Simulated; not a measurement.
# Be16O15, r2SCAN: a self-consistent calculation at fixed positions

Program: an electronic-structure code (development build), plane waves with its own PAW datasets. The cell is a slab in vacuum. It was generated, and needn't be a real material.

## Input

Lengths are in Å, energies in eV and positions fractional. Keys for the starting density, mixing and convergence are left out.

```yaml
crystal:
  lattice:
    - [10.75485496, 0.0, 0.0]
    - [-5.37742748, 9.31397761, 0.0]
    - [0.0, 0.0, 12.0]
  atoms:
    - { symbol: Be, position: [0.99924018, 0.99962009, 0.5], spin: 0.3333 }
    - { symbol: Be, position: [0.0, 0.25, 0.5] }
    - { symbol: Be, position: [0.0, 0.5, 0.5] }
    - { symbol: Be, position: [0.0, 0.75, 0.5] }
    - { symbol: Be, position: [0.25, 0.0, 0.5] }
    - { symbol: Be, position: [0.25, 0.25, 0.5] }
    - { symbol: Be, position: [0.25, 0.5, 0.5] }
    - { symbol: Be, position: [0.25, 0.75, 0.5] }
    - { symbol: Be, position: [0.5, 0.0, 0.5] }
    - { symbol: Be, position: [0.5, 0.25, 0.5] }
    - { symbol: Be, position: [0.5, 0.5, 0.5] }
    - { symbol: Be, position: [0.5, 0.75, 0.5] }
    - { symbol: Be, position: [0.75037991, 0.99962009, 0.5], spin: 0.3333 }
    - { symbol: Be, position: [0.75, 0.25, 0.5] }
    - { symbol: Be, position: [0.75, 0.5, 0.5] }
    - { symbol: Be, position: [0.75037991, 0.75075982, 0.5], spin: 0.3333 }
    - { symbol: O, position: [0.083333333, 0.166666667, 0.5] }
    - { symbol: O, position: [0.083333333, 0.416666667, 0.5] }
    - { symbol: O, position: [0.083333333, 0.666666667, 0.5] }
    - { symbol: O, position: [0.083333333, 0.916666667, 0.5] }
    - { symbol: O, position: [0.333333333, 0.166666667, 0.5] }
    - { symbol: O, position: [0.333333333, 0.416666667, 0.5] }
    - { symbol: O, position: [0.333333333, 0.666666667, 0.5] }
    - { symbol: O, position: [0.333333333, 0.916666667, 0.5] }
    - { symbol: O, position: [0.583333333, 0.166666667, 0.5] }
    - { symbol: O, position: [0.583333333, 0.416666667, 0.5] }
    - { symbol: O, position: [0.583333333, 0.666666667, 0.5] }
    - { symbol: O, position: [0.583333333, 0.916666667, 0.5] }
    - { symbol: O, position: [0.833333333, 0.166666667, 0.5] }
    - { symbol: O, position: [0.833333333, 0.416666667, 0.5] }
    - { symbol: O, position: [0.833333333, 0.666666667, 0.5] }
kpoints:
  mp_grid: { grid: [2, 2, 1], shift: [0.0, 0.0, 0.0] }
magnetization:
  spin_polarized: true
scf:
  occupations: { method: fermi_dirac, width: 0.0104 }
hamiltonian:
  pseudopotentials: { kind: paw }
  xc: r2scan
basis:
  ecutwfc: 500
total_charge: 1
```

## Result

- Free energy: -10061.5477 eV per cell, -324.5661 eV per atom (its zero depends on the PAW datasets)
- Energy extrapolated to zero smearing: -10061.5477 eV per cell
- Valence electrons: 121
- k-points at the start of the run: 2
- Spin: collinear
- Total spin moment of the cell: about 1.0 μB

Electrons near each atom are the smooth valence density's integral over a sphere (radii in Å: Be 1.31, O 0.95). The spheres may overlap, only waves up to 11 Å⁻¹ are summed, and the values aren't ionic charges. The spin moments are the program's own, from other spheres that don't overlap.

| Atom | Electrons | Spin moment, μB |
|---|---|---|
| Be 1 | 3.37 | 0.03 |
| Be 2 | 4.56 | 0.00 |
| Be 3 | 4.56 | 0.00 |
| Be 4 | 4.56 | 0.00 |
| Be 5 | 4.54 | 0.00 |
| Be 6 | 4.54 | 0.00 |
| Be 7 | 4.56 | 0.00 |
| Be 8 | 4.56 | 0.00 |
| Be 9 | 4.54 | 0.00 |
| Be 10 | 4.55 | 0.00 |
| Be 11 | 4.54 | 0.00 |
| Be 12 | 4.56 | 0.00 |
| Be 13 | 3.37 | 0.03 |
| Be 14 | 4.54 | 0.00 |
| Be 15 | 4.54 | 0.00 |
| Be 16 | 3.37 | 0.03 |
| O 17 | 5.93 | 0.02 |
| O 18 | 5.94 | 0.00 |
| O 19 | 5.94 | 0.00 |
| O 20 | 5.93 | 0.02 |
| O 21 | 5.94 | 0.00 |
| O 22 | 5.94 | 0.00 |
| O 23 | 5.94 | 0.00 |
| O 24 | 5.94 | 0.00 |
| O 25 | 5.94 | 0.00 |
| O 26 | 5.94 | 0.00 |
| O 27 | 5.93 | 0.02 |
| O 28 | 5.93 | 0.02 |
| O 29 | 5.93 | 0.02 |
| O 30 | 5.94 | 0.00 |
| O 31 | 5.93 | 0.02 |

Long-wave Fourier components of the smooth valence density, as its integral over the cell times exp(-iG·r), in electrons:

| h k l | d, Å | Re | Im |
|---|---|---|---|
| 0 0 1 | 12.000 | -117 | 0.00 |
| 1 0 0 | 9.314 | -3.10 | -5.39 |
| 1 -1 0 | 9.314 | -5.39 | -3.10 |
| 0 1 0 | 9.314 | -5.39 | -3.10 |
| 1 0 1 | 7.358 | 3.04 | 5.27 |
| 1 0 -1 | 7.358 | 3.04 | 5.27 |
| 1 -1 1 | 7.358 | 5.27 | 3.04 |
| 1 -1 -1 | 7.358 | 5.27 | 3.04 |
| 0 1 1 | 7.358 | 5.27 | 3.04 |
| 0 1 -1 | 7.358 | 5.27 | 3.04 |
| 0 0 2 | 6.000 | 107 | 0.00 |
| 1 1 0 | 5.377 | 0.00 | -5.74 |
| 1 -2 0 | 5.377 | -5.74 | 0.00 |
| 2 -1 0 | 5.377 | 0.00 | -5.74 |

This state isn't known to be the ground state.
